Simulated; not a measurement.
# Ca2Na2C3O9, PBE: a self-consistent calculation at fixed positions

Program: an electronic-structure code (development build), plane waves with its own PAW datasets. The cell matches entry 9009888 of the Crystallography Open Database, at 1.002 times its volume per atom.

## Input

Lengths are in Å, energies in eV and positions fractional. Keys for the starting density, mixing and convergence are left out.

```yaml
crystal:
  lattice:
    - [-4.950622, 0.0, 0.0]
    - [0.0, -5.520039, 3.556602]
    - [0.0, 5.520039, 3.556602]
  atoms:
    - { symbol: Ca, position: [0.5, 0.7795, 0.2125] }
    - { symbol: Ca, position: [0.5, 0.2125, 0.7795] }
    - { symbol: Na, position: [0.0, 0.9263, 0.9263] }
    - { symbol: Na, position: [0.5, 0.6122, 0.6122] }
    - { symbol: C, position: [0.0, 0.8736, 0.4658] }
    - { symbol: C, position: [0.0, 0.4658, 0.8736] }
    - { symbol: O, position: [0.0, 0.8757, 0.2727] }
    - { symbol: O, position: [0.0, 0.2727, 0.8757] }
    - { symbol: O, position: [0.7739, 0.8696, 0.5608] }
    - { symbol: O, position: [0.2261, 0.5608, 0.8696] }
    - { symbol: O, position: [0.2261, 0.8696, 0.5608] }
    - { symbol: O, position: [0.7739, 0.5608, 0.8696] }
    - { symbol: C, position: [0.5, 0.2253, 0.2253] }
    - { symbol: O, position: [0.5, 0.0415, 0.0415] }
    - { symbol: O, position: [0.5, 0.2098, 0.4124] }
    - { symbol: O, position: [0.5, 0.4124, 0.2098] }
kpoints:
  mp_grid: { grid: [4, 3, 3], shift: [0.0, 0.0, 0.0] }
magnetization:
  spin_polarized: false
scf:
  occupations: { method: tetrahedron }
  lower_state_search: "off"
hamiltonian:
  pseudopotentials: { kind: paw }
  xc: pbe
basis:
  ecutwfc: 420
```

## Result

- Free energy: -12477.2842 eV per cell, -779.8303 eV per atom (its zero depends on the PAW datasets)
- Valence electrons: 104
- k-points at the start of the run: 12
- Spin: not polarised

Electrons near each atom are the smooth valence density's integral over a sphere (radii in Å: Ca 1.40, Na 1.40, C 1.06, O 0.95). The spheres may overlap, only waves up to 11 Å⁻¹ are summed, and the values aren't ionic charges.

| Atom | Electrons |
|---|---|
| Ca 1 | 8.48 |
| Ca 2 | 8.48 |
| Na 3 | 8.31 |
| Na 4 | 8.48 |
| C 5 | 6.04 |
| C 6 | 6.04 |
| O 7 | 5.98 |
| O 8 | 5.98 |
| O 9 | 5.99 |
| O 10 | 5.99 |
| O 11 | 5.99 |
| O 12 | 5.99 |
| C 13 | 6.01 |
| O 14 | 5.96 |
| O 15 | 5.98 |
| O 16 | 5.98 |

Long-wave Fourier components of the smooth valence density, as its integral over the cell times exp(-iG·r), in electrons:

| h k l | d, Å | Re | Im |
|---|---|---|---|
| 0 0 1 | 5.979 | 6.63 | 8.38 |
| 0 1 0 | 5.979 | 6.63 | 8.38 |
| 0 1 -1 | 5.520 | -8.95 | 0.00 |
| 1 0 0 | 4.951 | -14.6 | 0.00 |
| 1 0 1 | 3.813 | 8.88 | 11.3 |
| 1 0 -1 | 3.813 | 8.88 | -11.3 |
| 1 1 0 | 3.813 | 8.88 | 11.3 |
| 1 -1 0 | 3.813 | 8.88 | -11.3 |
| 1 1 -1 | 3.686 | -11.6 | 0.00 |
| 1 -1 1 | 3.686 | -11.6 | 0.00 |
| 0 1 1 | 3.557 | -1.47 | -17.4 |
| 0 1 -2 | 3.268 | -1.59 | 10.4 |
| 0 2 -1 | 3.268 | -1.59 | -10.4 |
| 0 0 2 | 2.990 | -1.65 | 8.68 |

This state isn't known to be the ground state.
